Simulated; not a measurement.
# Mo4Li4S8, PBE: a self-consistent calculation at fixed positions

Program: an electronic-structure code (development build), plane waves with its own PAW datasets. The cell is strained, with displaced atoms. It was generated, and needn't be a real material.

## Input

Lengths are in Å, energies in eV and positions fractional. Keys for the starting density, mixing and convergence are left out.

```yaml
crystal:
  lattice:
    - [3.777416, 5.531208, 0.062098]
    - [-3.167472, 5.502237, 0.010435]
    - [0.148488, 0.273676, 6.197165]
  atoms:
    - { symbol: Mo, position: [0.492105, 0.2322, 0.506446] }
    - { symbol: Mo, position: [0.495448, 0.776845, 0.506376] }
    - { symbol: Li, position: [0.024062, 0.713856, 0.009424] }
    - { symbol: Li, position: [0.971309, 0.278469, 0.994513] }
    - { symbol: Mo, position: [0.944937, 0.810483, 0.509451] }
    - { symbol: Mo, position: [0.04716, 0.156877, 0.508588] }
    - { symbol: S, position: [0.089103, 0.439012, 0.777359] }
    - { symbol: S, position: [0.933634, 0.534104, 0.195054] }
    - { symbol: S, position: [0.659496, 0.909148, 0.763587] }
    - { symbol: S, position: [0.329889, 0.122208, 0.210181] }
    - { symbol: S, position: [0.127351, 0.865723, 0.737158] }
    - { symbol: S, position: [0.888217, 0.122746, 0.203885] }
    - { symbol: S, position: [0.693837, 0.390142, 0.752923] }
    - { symbol: S, position: [0.288481, 0.627832, 0.233776] }
    - { symbol: Li, position: [0.533308, 0.223322, 0.011357] }
    - { symbol: Li, position: [0.487623, 0.772477, 0.993945] }
kpoints:
  mp_grid: { grid: [3, 3, 3], shift: [0.5, 0.5, 0.5] }
magnetization:
  spin_polarized: false
scf:
  occupations: { method: fermi_dirac }
  lower_state_search: "off"
hamiltonian:
  pseudopotentials: { kind: paw }
  xc: pbe
basis:
  ecutwfc: 420
```

## Result

- Free energy: -27863.3832 eV per cell, -1741.4614 eV per atom (its zero depends on the PAW datasets)
- Energy extrapolated to zero smearing: -27863.2943 eV per cell
- Valence electrons: 116
- k-points at the start of the run: 14
- Spin: not polarised

Electrons near each atom are the smooth valence density's integral over a sphere (radii in Å: Mo 1.40, Li 1.40, S 1.32). The spheres may overlap, only waves up to 11 Å⁻¹ are summed, and the values aren't ionic charges.

| Atom | Electrons |
|---|---|
| Mo 1 | 12.43 |
| Mo 2 | 12.49 |
| Li 3 | 4.35 |
| Li 4 | 4.80 |
| Mo 5 | 13.14 |
| Mo 6 | 12.99 |
| S 7 | 5.44 |
| S 8 | 5.49 |
| S 9 | 5.73 |
| S 10 | 5.50 |
| S 11 | 6.05 |
| S 12 | 5.59 |
| S 13 | 5.42 |
| S 14 | 5.40 |
| Li 15 | 3.31 |
| Li 16 | 3.12 |

Long-wave Fourier components of the smooth valence density, as the integral over the cell of the density times exp(-iG·r), in electrons:

| h k l | d, Å | Re | Im |
|---|---|---|---|
| 0 0 1 | 6.194 | -31.6 | 2.65 |
| 1 0 0 | 6.025 | 6.79 | -1.24 |
| 0 1 0 | 5.719 | 11.7 | 0.16 |
| 1 1 0 | 5.509 | -0.54 | 0.76 |
| 1 0 1 | 4.436 | -2.73 | 0.24 |
| 1 1 1 | 4.223 | -2.74 | -0.50 |
| 1 0 -1 | 4.210 | 8.09 | 1.63 |
| 0 1 1 | 4.207 | -16.1 | -1.34 |
| 0 1 -1 | 4.197 | -10.5 | -3.02 |
| 1 1 -1 | 4.017 | -2.05 | -0.70 |
| 1 -1 0 | 3.465 | 1.20 | -0.54 |
| 2 1 0 | 3.325 | 2.55 | -0.20 |
| 1 2 0 | 3.170 | 1.33 | -1.77 |
| 0 0 2 | 3.097 | 18.6 | -7.73 |

This state isn't known to be the ground state.
